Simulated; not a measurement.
# CsZn4P3, PBE0: a self-consistent calculation at fixed positions

Program: an electronic-structure code (development build), plane waves with its own PAW datasets. The cell is a known structure type with other elements put in, then strained and with its atoms displaced. It was generated, and needn't be a real material.

## Input

Lengths are in Å, energies in eV and positions fractional. Keys for the starting density, mixing and convergence are left out.

```yaml
crystal:
  lattice:
    - [4.121827, 0.017322, -0.024758]
    - [0.017322, 4.127456, 0.010737]
    - [-0.061411, 0.026633, 10.250891]
  atoms:
    - { symbol: Cs, position: [0.00938, 0.995142, 0.502731] }
    - { symbol: Zn, position: [0.010201, 0.502391, 0.159832] }
    - { symbol: Zn, position: [0.501633, 0.006409, 0.160144] }
    - { symbol: Zn, position: [0.009783, 0.490241, 0.848818] }
    - { symbol: Zn, position: [0.505457, 0.995928, 0.845715] }
    - { symbol: P, position: [0.50539, 0.502748, 0.285247] }
    - { symbol: P, position: [0.488175, 0.502181, 0.712481] }
    - { symbol: P, position: [0.00171, 0.993852, 0.001076] }
kpoints:
  mp_grid: { grid: [3, 3, 1], shift: [0, 0, 0] }
magnetization:
  spin_polarized: false
scf:
  occupations: { method: fermi_dirac }
hamiltonian:
  pseudopotentials: { kind: paw }
  xc: pbe0
basis:
  ecutwfc: 420
```

## Result

The hybrid ran on the mesh above. Its free energy and density were then corrected to a 5×4×2 mesh, by adding the change that a PBE run showed between the two meshes.

- Free energy: -21222.8368 eV per cell, -2652.8546 eV per atom (its zero depends on the PAW datasets)
- Valence electrons: 72
- k-points at the start of the run: 5
- Spin: not polarised

Electrons near each atom are the smooth valence density's integral over a sphere (radii in Å: Cs 1.40, Zn 1.40, P 1.39). The spheres may overlap, only waves up to 11 Å⁻¹ are summed, and the values aren't ionic charges.

| Atom | Electrons |
|---|---|
| Cs 1 | 6.67 |
| Zn 2 | 11.26 |
| Zn 3 | 11.25 |
| Zn 4 | 11.23 |
| Zn 5 | 11.23 |
| P 6 | 4.56 |
| P 7 | 4.52 |
| P 8 | 4.69 |

Long-wave Fourier components of the smooth valence density, as its integral over the cell times exp(-iG·r), in electrons:

| h k l | d, Å | Re | Im |
|---|---|---|---|
| 0 0 1 | 10.250 | 20.1 | -0.47 |
| 0 0 2 | 5.125 | -13.0 | 0.38 |
| 0 1 0 | 4.127 | 1.66 | -0.23 |
| 1 0 0 | 4.122 | 1.62 | -1.23 |
| 1 0 -1 | 3.840 | -0.34 | -0.15 |
| 0 1 1 | 3.836 | -0.50 | -0.19 |
| 0 1 -1 | 3.822 | -0.65 | -0.55 |
| 1 0 1 | 3.808 | -0.18 | -0.18 |
| 0 0 3 | 3.417 | -33.7 | 2.59 |
| 1 0 -2 | 3.231 | 10.0 | 0.12 |
| 0 1 2 | 3.223 | 9.05 | 0.13 |
| 0 1 -2 | 3.206 | 8.75 | 0.49 |
| 1 0 2 | 3.193 | 9.17 | 0.13 |
| 1 1 0 | 2.929 | -25.2 | 1.15 |

This state isn't known to be the ground state.
